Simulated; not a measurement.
# Re2Ga2GeSi, PBE with spin-orbit coupling: a self-consistent calculation at fixed positions

Program: an electronic-structure code (development build), plane waves with its own PAW datasets. The cell is a crystal's, with a point defect. It was generated, and needn't be a real material.

## Input

Lengths are in Å, energies in eV and positions fractional. Keys for the starting density, mixing and convergence are left out.

```yaml
crystal:
  lattice:
    - [3.108201, -0.047194, 0.109805]
    - [-0.047194, 3.226903, 0.067494]
    - [0.276866, 0.170182, 8.254789]
  atoms:
    - { symbol: Re, position: [0.735747, 0.772645, 0.728335], spin: 2, spin_axis: [0.03351, 0.0206, 0.99923] }
    - { symbol: Re, position: [0.204039, 0.239698, 0.242652], spin: 2, spin_axis: [0.03351, 0.0206, 0.99923] }
    - { symbol: Ga, position: [0.244094, 0.234193, 0.925174] }
    - { symbol: Ga, position: [0.758224, 0.711037, 0.068337] }
    - { symbol: Ge, position: [0.741781, 0.752388, 0.42858] }
    - { symbol: Si, position: [0.202401, 0.284349, 0.603116] }
kpoints:
  mp_grid: { grid: [6, 6, 3], shift: [0.5, 0.5, 0.0] }
magnetization:
  noncollinear: true
  spin_orbit: true
scf:
  occupations: { method: fermi_dirac }
hamiltonian:
  pseudopotentials: { kind: paw_fr }
  xc: pbe
basis:
  ecutwfc: 420
```

## Result

- Free energy: -34286.3295 eV per cell, -5714.3882 eV per atom (its zero depends on the PAW datasets)
- Energy extrapolated to zero smearing: -34286.3122 eV per cell
- Valence electrons: 74
- k-points at the start of the run: 108
- Spin: spinor wavefunctions, with every site's spin moment under 0.01 μB

Electrons near each atom are the smooth valence density's integral over a sphere (radii in Å: Re 1.40, Ga 1.40, Ge 1.40, Si 1.40). The spheres may overlap, only waves up to 11 Å⁻¹ are summed, and the values aren't ionic charges.

| Atom | Electrons |
|---|---|
| Re 1 | 14.05 |
| Re 2 | 13.76 |
| Ga 3 | 12.57 |
| Ga 4 | 12.66 |
| Ge 5 | 13.42 |
| Si 6 | 4.12 |

Long-wave Fourier components of the smooth valence density, as its integral over the cell times exp(-iG·r), in electrons:

| h k l | d, Å | Re | Im |
|---|---|---|---|
| 0 0 1 | 8.234 | 6.27 | -3.35 |
| 0 0 2 | 4.117 | -0.48 | 3.38 |
| 0 1 0 | 3.224 | 0.37 | 8.50 |
| 1 0 0 | 3.102 | 2.41 | 9.07 |
| 0 1 1 | 3.047 | -5.22 | -7.71 |
| 1 0 1 | 2.972 | -2.17 | -11.9 |
| 0 1 -1 | 2.959 | 2.34 | -11.1 |
| 1 0 -1 | 2.838 | 3.94 | -6.44 |
| 0 0 3 | 2.745 | 4.06 | -7.42 |
| 0 1 2 | 2.593 | 4.34 | 8.14 |
| 1 0 2 | 2.565 | 5.62 | 5.12 |
| 0 1 -2 | 2.487 | -8.49 | 3.77 |
| 1 0 -2 | 2.398 | -7.59 | 6.13 |
| 1 -1 0 | 2.272 | 34.3 | 0.56 |

This state isn't known to be the ground state.
